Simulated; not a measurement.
# Cu4Pb2H4, PBEsol: a self-consistent calculation at fixed positions

Program: an electronic-structure code (development build), plane waves with its own PAW datasets. The cell is a known structure type with other elements put in, then strained and with its atoms displaced. It was generated, and needn't be a real material.

## Input

Lengths are in Å, energies in eV and positions fractional. Keys for the starting density, mixing and convergence are left out.

```yaml
crystal:
  lattice:
    - [4.100541, 4.136618, -0.01184]
    - [4.09639, -4.1325, -0.006709]
    - [4.070219, 0.00478, -4.440158]
  atoms:
    - { symbol: Cu, position: [0.99991, 0.000546, 0.01466] }
    - { symbol: Cu, position: [0.018357, 0.011315, 0.462319] }
    - { symbol: Pb, position: [0.367149, 0.60297, 0.764031] }
    - { symbol: Pb, position: [0.654248, 0.386891, 0.212031] }
    - { symbol: H, position: [0.356628, 0.99379, 0.759123] }
    - { symbol: H, position: [0.040789, 0.646611, 0.680613] }
    - { symbol: H, position: [0.634501, 0.001779, 0.19887] }
    - { symbol: H, position: [0.985523, 0.364905, 0.295545] }
    - { symbol: Cu, position: [0.495937, 0.014579, 0.987538] }
    - { symbol: Cu, position: [0.0209, 0.523959, 0.464044] }
kpoints:
  mp_grid: { grid: [4, 4, 4], shift: [0.0, 0.5, 0.0] }
magnetization:
  spin_polarized: true
  magnetic_field: -305.43
scf:
  occupations: { method: fermi_dirac, width: 0.0116 }
hamiltonian:
  pseudopotentials: { kind: paw }
  xc: pbesol
basis:
  ecutwfc: 420
```

## Result

- Free energy: -49922.4676 eV per cell, -4992.2468 eV per atom (its zero depends on the PAW datasets)
- Energy extrapolated to zero smearing: -49922.4673 eV per cell
- Valence electrons: 108
- k-points at the start of the run: 32
- Spin: collinear, with every site's spin moment under 0.01 μB

Electrons near each atom are the smooth valence density's integral over a sphere (radii in Å: Cu 1.40, Pb 1.40, H 0.66). The spheres may overlap, only waves up to 11 Å⁻¹ are summed, and the values aren't ionic charges.

| Atom | Electrons |
|---|---|
| Cu 1 | 18.22 |
| Cu 2 | 18.20 |
| Pb 3 | 11.92 |
| Pb 4 | 11.89 |
| H 5 | 0.57 |
| H 6 | 0.60 |
| H 7 | 0.60 |
| H 8 | 0.61 |
| Cu 9 | 18.23 |
| Cu 10 | 18.30 |

Long-wave Fourier components of the smooth valence density, as its integral over the cell times exp(-iG·r), in electrons:

| h k l | d, Å | Re | Im |
|---|---|---|---|
| 0 1 0 | 4.872 | 18.1 | -0.74 |
| 1 0 0 | 4.872 | 21.1 | -3.89 |
| 1 0 1 | 4.863 | -18.7 | -6.71 |
| 0 1 1 | 4.855 | 17.7 | -5.08 |
| 0 0 1 | 4.431 | 3.79 | -7.63 |
| 1 -1 0 | 4.135 | -2.29 | -2.83 |
| 1 1 1 | 4.098 | -1.22 | -3.30 |
| 1 -1 1 | 3.025 | -12.8 | -2.88 |
| 1 -1 -1 | 3.021 | 13.2 | -0.48 |
| 1 1 0 | 3.015 | 13.5 | 1.79 |
| 1 1 2 | 3.003 | -13.0 | -3.67 |
| 2 0 1 | 2.912 | -15.9 | 1.57 |
| 0 2 1 | 2.909 | 15.7 | -1.20 |
| 0 1 -1 | 2.638 | 34.4 | -2.38 |

This state isn't known to be the ground state.
